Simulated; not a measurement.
# O8TaRb3, r2SCAN: a self-consistent calculation at fixed positions

Program: an electronic-structure code (development build), plane waves with its own PAW datasets. The cell is strained, with displaced atoms. It was generated, and needn't be a real material.

## Input

Lengths are in Å, energies in eV and positions fractional. Keys for the starting density, mixing and convergence are left out.

```yaml
crystal:
  lattice:
    - [-3.490954, 3.355923, 4.148106]
    - [3.387818, -3.473317, 4.160579]
    - [3.643459, 3.625822, -4.250807]
  atoms:
    - { symbol: O, position: [0.352174, 0.34175, 0.301846] }
    - { symbol: O, position: [0.648546, 0.942494, 0.007707] }
    - { symbol: O, position: [0.065181, 0.079676, 0.735223] }
    - { symbol: O, position: [0.918888, 0.650322, 0.978705] }
    - { symbol: Ta, position: [0.01403, 0.04596, 0.001806] }
    - { symbol: Rb, position: [0.513214, 0.516327, 0.002631] }
    - { symbol: O, position: [0.27086, 0.274691, 0.410794] }
    - { symbol: O, position: [0.699472, 0.187979, 0.031091] }
    - { symbol: O, position: [0.847134, 0.856604, 0.576293] }
    - { symbol: O, position: [0.137397, 0.71381, 0.999242] }
    - { symbol: Rb, position: [0.75354, 0.2529, 0.517028] }
    - { symbol: Rb, position: [0.283144, 0.744032, 0.502168] }
kpoints:
  mp_grid: { grid: [4, 4, 4], shift: [0.0, 0.5, 0.0] }
magnetization:
  spin_polarized: false
scf:
  occupations: { method: fermi_dirac }
  lower_state_search: "off"
hamiltonian:
  pseudopotentials: { kind: paw }
  xc: r2scan
basis:
  ecutwfc: 500
```

## Result

- Free energy: -24319.3406 eV per cell, -2026.6117 eV per atom (its zero depends on the PAW datasets)
- Energy extrapolated to zero smearing: -24319.3385 eV per cell
- Valence electrons: 88
- k-points at the start of the run: 32
- Spin: not polarised

Electrons near each atom are the smooth valence density's integral over a sphere (radii in Å: O 0.95, Ta 1.40, Rb 1.40). The spheres may overlap, only waves up to 11 Å⁻¹ are summed, and the values aren't ionic charges.

| Atom | Electrons |
|---|---|
| O 1 | 6.23 |
| O 2 | 5.66 |
| O 3 | 5.83 |
| O 4 | 5.91 |
| Ta 5 | 11.10 |
| Rb 6 | 7.50 |
| O 7 | 6.19 |
| O 8 | 5.63 |
| O 9 | 5.77 |
| O 10 | 5.87 |
| Rb 11 | 7.54 |
| Rb 12 | 7.51 |

Long-wave Fourier components of the smooth valence density, as the integral over the cell of the density times exp(-iG·r), in electrons:

| h k l | d, Å | Re | Im |
|---|---|---|---|
| 1 0 -1 | 5.429 | 12.7 | -1.25 |
| 0 1 -1 | 5.416 | 11.6 | -1.39 |
| 0 1 0 | 5.300 | 9.47 | -3.71 |
| 1 0 0 | 5.269 | 9.31 | 0.57 |
| 0 0 1 | 5.059 | 13.1 | -0.13 |
| 1 -1 0 | 4.846 | 12.1 | 1.85 |
| 1 1 -1 | 4.152 | -1.78 | -3.40 |
| 1 -1 -1 | 3.512 | 0.97 | -1.97 |
| 1 -1 1 | 3.487 | 1.18 | -1.93 |
| 1 1 -2 | 3.271 | 14.0 | 17.4 |
| 0 2 -1 | 3.157 | 12.0 | -22.2 |
| 1 1 0 | 3.152 | 13.1 | 12.8 |
| 2 0 -1 | 3.149 | 16.5 | -23.4 |
| 1 0 -2 | 3.015 | -7.37 | 13.6 |

This state isn't known to be the ground state.
